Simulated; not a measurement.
# Se7SHg2Sn2Ag4, PBE: a self-consistent calculation at fixed positions

Program: an electronic-structure code (development build), plane waves with its own PAW datasets. The cell is a crystal's, with a point defect. It was generated, and needn't be a real material.

## Input

Lengths are in Å, energies in eV and positions fractional. Keys for the starting density, mixing and convergence are left out.

```yaml
crystal:
  lattice:
    - [8.400037, -0.020049, 0.038037]
    - [-0.017393, 7.292242, 0.09128]
    - [0.031424, 0.086928, 6.686105]
  atoms:
    - { symbol: Se, position: [0.999386, 0.640276, 0.152259] }
    - { symbol: S, position: [0.483101, 0.418928, 0.646415] }
    - { symbol: Hg, position: [0.99337, 0.623314, 0.543586] }
    - { symbol: Hg, position: [0.472576, 0.323209, 0.017448] }
    - { symbol: Se, position: [0.211077, 0.163097, 0.090882] }
    - { symbol: Se, position: [0.216876, 0.847166, 0.589562] }
    - { symbol: Se, position: [0.755518, 0.15117, 0.137229] }
    - { symbol: Se, position: [0.819676, 0.799143, 0.659712] }
    - { symbol: Sn, position: [0.001142, 0.353609, 0.015468] }
    - { symbol: Sn, position: [0.504069, 0.635689, 0.48164] }
    - { symbol: Ag, position: [0.239024, 0.139594, 0.522902] }
    - { symbol: Ag, position: [0.277668, 0.822896, 0.98971] }
    - { symbol: Ag, position: [0.73721, 0.135237, 0.495465] }
    - { symbol: Ag, position: [0.75385, 0.814789, 0.036547] }
    - { symbol: Se, position: [0.008715, 0.276274, 0.658577] }
    - { symbol: Se, position: [0.497578, 0.673332, 0.136568] }
kpoints:
  mp_grid: { grid: [2, 3, 3], shift: [0.0, 0.0, 0.5] }
magnetization:
  spin_polarized: false
scf:
  occupations: { method: fermi_dirac }
  lower_state_search: "off"
hamiltonian:
  pseudopotentials: { kind: paw }
  xc: pbe
basis:
  ecutwfc: 420
```

## Result

- Free energy: -109217.0245 eV per cell, -6826.0640 eV per atom (its zero depends on the PAW datasets)
- Energy extrapolated to zero smearing: -109217.0031 eV per cell
- Valence electrons: 262
- k-points at the start of the run: 10
- Spin: not polarised

Electrons near each atom are the smooth valence density's integral over a sphere (radii in Å: Se 1.40, S 1.32, Hg 1.40, Sn 1.40, Ag 1.40). The spheres may overlap, only waves up to 11 Å⁻¹ are summed, and the values aren't ionic charges.

| Atom | Electrons |
|---|---|
| Se 1 | 15.26 |
| S 2 | 5.89 |
| Hg 3 | 19.08 |
| Hg 4 | 18.58 |
| Se 5 | 15.26 |
| Se 6 | 15.34 |
| Se 7 | 15.11 |
| Se 8 | 15.53 |
| Sn 9 | 12.63 |
| Sn 10 | 12.85 |
| Ag 11 | 18.34 |
| Ag 12 | 18.10 |
| Ag 13 | 18.02 |
| Ag 14 | 18.22 |
| Se 15 | 15.24 |
| Se 16 | 15.38 |

Long-wave Fourier components of the smooth valence density, as its integral over the cell times exp(-iG·r), in electrons:

| h k l | d, Å | Re | Im |
|---|---|---|---|
| 1 0 0 | 8.400 | 20.9 | -4.14 |
| 0 1 0 | 7.290 | 6.79 | 10.1 |
| 0 0 1 | 6.684 | 8.77 | -6.01 |
| 1 -1 0 | 5.519 | 5.72 | -0.74 |
| 1 1 0 | 5.492 | -6.70 | -3.22 |
| 1 0 1 | 5.254 | -12.9 | 16.8 |
| 1 0 -1 | 5.207 | -28.7 | -19.1 |
| 0 1 1 | 4.991 | -7.89 | 3.51 |
| 0 1 -1 | 4.865 | -4.47 | -4.39 |
| 1 1 1 | 4.297 | 0.08 | -2.74 |
| 1 -1 -1 | 4.284 | -0.35 | 1.38 |
| 1 -1 1 | 4.229 | 15.2 | 11.8 |
| 2 0 0 | 4.200 | -11.5 | 6.71 |
| 1 1 -1 | 4.192 | -10.1 | 5.78 |

This state isn't known to be the ground state.
